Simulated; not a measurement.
# Fe2Nb2N8As, a composed functional: a self-consistent calculation at fixed positions

Program: an electronic-structure code (development build), plane waves with its own PAW datasets. The cell is a crystal's, with a point defect. It was generated, and needn't be a real material.

## Input

Lengths are in Å, energies in eV and positions fractional. Keys for the starting density, mixing and convergence are left out.

```yaml
crystal:
  lattice:
    - [5.230739, 0.035868, -0.074752]
    - [0.040287, 5.922181, 0.004326]
    - [-0.074529, 0.003542, 4.958006]
  atoms:
    - { symbol: Fe, position: [0.253824, 0.648736, 0.489066] }
    - { symbol: Fe, position: [0.739131, 0.339304, 0.452828] }
    - { symbol: Nb, position: [0.251709, 0.182592, 0.004373] }
    - { symbol: Nb, position: [0.732891, 0.819743, 0.982455] }
    - { symbol: "N", position: [0.911811, 0.133223, 0.787478] }
    - { symbol: "N", position: [0.570936, 0.108283, 0.261685] }
    - { symbol: "N", position: [0.099457, 0.890869, 0.233113] }
    - { symbol: "N", position: [0.433241, 0.879029, 0.782816] }
    - { symbol: "N", position: [0.432606, 0.38454, 0.719598] }
    - { symbol: "N", position: [0.06861, 0.407497, 0.24583] }
    - { symbol: "N", position: [0.555496, 0.610747, 0.245611] }
    - { symbol: "N", position: [0.919573, 0.593301, 0.746896] }
    - { symbol: As, position: [0.709212, 0.321983, 0.001572] }
kpoints:
  mp_grid: { grid: [4, 3, 4], shift: [0.0, 0.5, 0.0] }
magnetization:
  spin_polarized: false
scf:
  occupations: { method: gaussian, width: 0.0372 }
  lower_state_search: "off"
hamiltonian:
  pseudopotentials: { kind: paw }
  xc:
    exchange: { pbe: { weight: 1.0, kappa: 0.457, mu: 0.2286 } }
    correlation: lyp
basis:
  ecutwfc: 420
```

## Result

- Free energy: -25955.1111 eV per cell, -1996.5470 eV per atom (its zero depends on the PAW datasets)
- Energy extrapolated to zero smearing: -25955.1058 eV per cell
- Valence electrons: 113
- k-points at the start of the run: 26
- Spin: not polarised

Electrons near each atom are the smooth valence density's integral over a sphere (radii in Å: Fe 1.40, Nb 1.40, N 1.02, As 1.40). The spheres may overlap, only waves up to 11 Å⁻¹ are summed, and the values aren't ionic charges.

| Atom | Electrons |
|---|---|
| Fe 1 | 15.69 |
| Fe 2 | 16.25 |
| Nb 3 | 11.67 |
| Nb 4 | 11.83 |
| N 5 | 4.91 |
| N 6 | 4.90 |
| N 7 | 4.57 |
| N 8 | 4.82 |
| N 9 | 4.79 |
| N 10 | 4.75 |
| N 11 | 4.76 |
| N 12 | 4.67 |
| As 13 | 15.03 |

Long-wave Fourier components of the smooth valence density, as its integral over the cell times exp(-iG·r), in electrons:

| h k l | d, Å | Re | Im |
|---|---|---|---|
| 0 1 0 | 5.922 | -14.1 | -12.7 |
| 1 0 0 | 5.229 | -6.69 | 12.0 |
| 0 0 1 | 4.956 | 6.27 | -4.50 |
| 1 1 0 | 3.946 | 17.4 | -2.68 |
| 1 -1 0 | 3.893 | -16.5 | -5.75 |
| 0 1 1 | 3.804 | 14.9 | -6.96 |
| 0 1 -1 | 3.797 | 20.3 | -11.5 |
| 1 0 -1 | 3.651 | -1.58 | 10.8 |
| 1 0 1 | 3.546 | -1.22 | 11.3 |
| 1 1 -1 | 3.119 | -20.4 | -0.99 |
| 1 -1 -1 | 3.096 | 24.1 | -9.37 |
| 1 1 1 | 3.056 | -22.0 | -10.2 |
| 1 -1 1 | 3.028 | 18.8 | -1.20 |
| 0 2 0 | 2.961 | -18.1 | 7.24 |

This state isn't known to be the ground state.
